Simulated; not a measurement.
# Ce2Ge2O7, PBE: a self-consistent calculation at fixed positions

Program: an electronic-structure code (development build), plane waves with its own PAW datasets. The cell is a known structure type with other elements put in, then strained and with its atoms displaced. It was generated, and needn't be a real material.

## Input

Lengths are in Å, energies in eV and positions fractional. Keys for the starting density, mixing and convergence are left out.

```yaml
crystal:
  lattice:
    - [3.358957, 4.650064, -0.152934]
    - [3.529472, -4.779258, 0.137392]
    - [1.114339, 0.138205, -5.083109]
  atoms:
    - { symbol: Ce, position: [0.293783, 0.68951, 0.002564] }
    - { symbol: Ce, position: [0.715816, 0.327012, 0.990346] }
    - { symbol: Ge, position: [0.229193, 0.230141, 0.58602] }
    - { symbol: Ge, position: [0.767307, 0.763746, 0.404845] }
    - { symbol: O, position: [0.992424, 0.989727, 0.512255] }
    - { symbol: O, position: [0.39163, 0.398201, 0.279209] }
    - { symbol: O, position: [0.606659, 0.593665, 0.717223] }
    - { symbol: O, position: [0.407734, 0.060653, 0.799922] }
    - { symbol: O, position: [0.913589, 0.581093, 0.21321] }
    - { symbol: O, position: [0.585738, 0.92416, 0.220106] }
    - { symbol: O, position: [0.0785, 0.390079, 0.791182] }
kpoints:
  mp_grid: { grid: [4, 3, 4], shift: [0.5, 0.0, 0.0] }
magnetization:
  spin_polarized: false
scf:
  occupations: { method: fermi_dirac }
  lower_state_search: "off"
hamiltonian:
  pseudopotentials: { kind: paw }
  xc: pbe
basis:
  ecutwfc: 420
```

## Result

- Free energy: -25720.8627 eV per cell, -2338.2602 eV per atom (its zero depends on the PAW datasets)
- Energy extrapolated to zero smearing: -25720.6373 eV per cell
- Valence electrons: 94
- k-points at the start of the run: 24
- Spin: not polarised

Electrons near each atom are the smooth valence density's integral over a sphere (radii in Å: Ce 1.40, Ge 1.40, O 0.95). The spheres may overlap, only waves up to 11 Å⁻¹ are summed, and the values aren't ionic charges.

| Atom | Electrons |
|---|---|
| Ce 1 | 9.59 |
| Ce 2 | 9.66 |
| Ge 3 | 14.37 |
| Ge 4 | 14.34 |
| O 5 | 5.82 |
| O 6 | 5.76 |
| O 7 | 5.76 |
| O 8 | 5.66 |
| O 9 | 5.83 |
| O 10 | 5.65 |
| O 11 | 5.85 |

Long-wave Fourier components of the smooth valence density, as its integral over the cell times exp(-iG·r), in electrons:

| h k l | d, Å | Re | Im |
|---|---|---|---|
| 0 1 0 | 5.601 | -7.26 | 0.19 |
| 1 0 0 | 5.345 | -4.32 | 0.42 |
| 0 0 1 | 5.073 | -5.59 | 0.00 |
| 1 -1 0 | 4.705 | 16.4 | -0.28 |
| 1 0 1 | 4.136 | 5.94 | 0.42 |
| 0 1 1 | 4.064 | 5.13 | 0.70 |
| 1 -1 1 | 3.562 | -35.7 | -0.10 |
| 0 1 -1 | 3.515 | -24.9 | -1.06 |
| 1 1 0 | 3.360 | -20.5 | -2.62 |
| 1 -1 -1 | 3.348 | -34.5 | -0.29 |
| 1 0 -1 | 3.347 | -21.9 | -0.99 |
| 1 1 1 | 3.133 | 28.9 | 0.51 |
| 1 -2 0 | 2.898 | 3.82 | 0.83 |
| 0 2 0 | 2.800 | -7.16 | 1.69 |

This state isn't known to be the ground state.
